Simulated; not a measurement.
# Tm2N2, a composed functional: a self-consistent calculation at fixed positions

Program: an electronic-structure code (development build), plane waves with its own PAW datasets. The cell is strained, with displaced atoms. It was generated, and needn't be a real material.

## Input

Lengths are in Å, energies in eV and positions fractional. Keys for the starting density, mixing and convergence are left out.

```yaml
crystal:
  lattice:
    - [-2.408749, 4.815337, 2.455515]
    - [2.401762, 0.013219, 2.42209]
    - [2.428782, 2.424585, -0.013801]
  atoms:
    - { symbol: Tm, position: [0.014395, 0.048216, 0.92053] }
    - { symbol: Tm, position: [0.495545, 0.51908, 0.985369] }
    - { symbol: "N", position: [0.221762, 0.663925, 0.55339] }
    - { symbol: "N", position: [0.721997, 0.190591, 0.514781] }
kpoints:
  mp_grid: { grid: [3, 6, 6], shift: [0.5, 0.5, 0.0] }
magnetization:
  spin_polarized: false
scf:
  occupations: { method: fermi_dirac, width: 0.0758 }
  lower_state_search: "off"
hamiltonian:
  pseudopotentials: { kind: paw }
  xc:
    exchange: { pbe: { weight: 1.0, kappa: 1.143, mu: 0.1514 } }
    correlation: lyp
basis:
  ecutwfc: 420
```

## Result

- Free energy: -26392.7782 eV per cell, -6598.1946 eV per atom (its zero depends on the PAW datasets)
- Energy extrapolated to zero smearing: -26392.5884 eV per cell
- Valence electrons: 56
- k-points at the start of the run: 54
- Spin: not polarised

Electrons near each atom are the smooth valence density's integral over a sphere (radii in Å: Tm 1.40, N 1.02). The spheres may overlap, only waves up to 11 Å⁻¹ are summed, and the values aren't ionic charges.

| Atom | Electrons |
|---|---|
| Tm 1 | 21.18 |
| Tm 2 | 21.06 |
| N 3 | 4.91 |
| N 4 | 4.79 |

Long-wave Fourier components of the smooth valence density, as its integral over the cell times exp(-iG·r), in electrons:

| h k l | d, Å | Re | Im |
|---|---|---|---|
| 1 0 0 | 5.601 | -0.07 | -2.37 |
| 1 0 1 | 2.923 | -0.31 | 4.31 |
| 0 1 0 | 2.921 | -1.13 | -3.00 |
| 0 1 1 | 2.915 | -0.54 | 3.38 |
| 0 0 1 | 2.817 | 22.0 | 10.1 |
| 2 0 0 | 2.801 | 23.8 | -4.16 |
| 1 1 1 | 2.796 | 24.1 | -1.09 |
| 1 -1 0 | 2.775 | 23.3 | 7.20 |
| 1 1 0 | 2.437 | 30.8 | -3.04 |
| 1 -1 -1 | 2.417 | 32.3 | -3.46 |
| 2 0 1 | 2.413 | 31.9 | 7.03 |
| 1 0 -1 | 2.243 | -2.70 | -6.53 |
| 2 1 1 | 2.225 | 0.11 | -0.04 |
| 2 -1 0 | 2.202 | 0.51 | -0.70 |

This state isn't known to be the ground state.
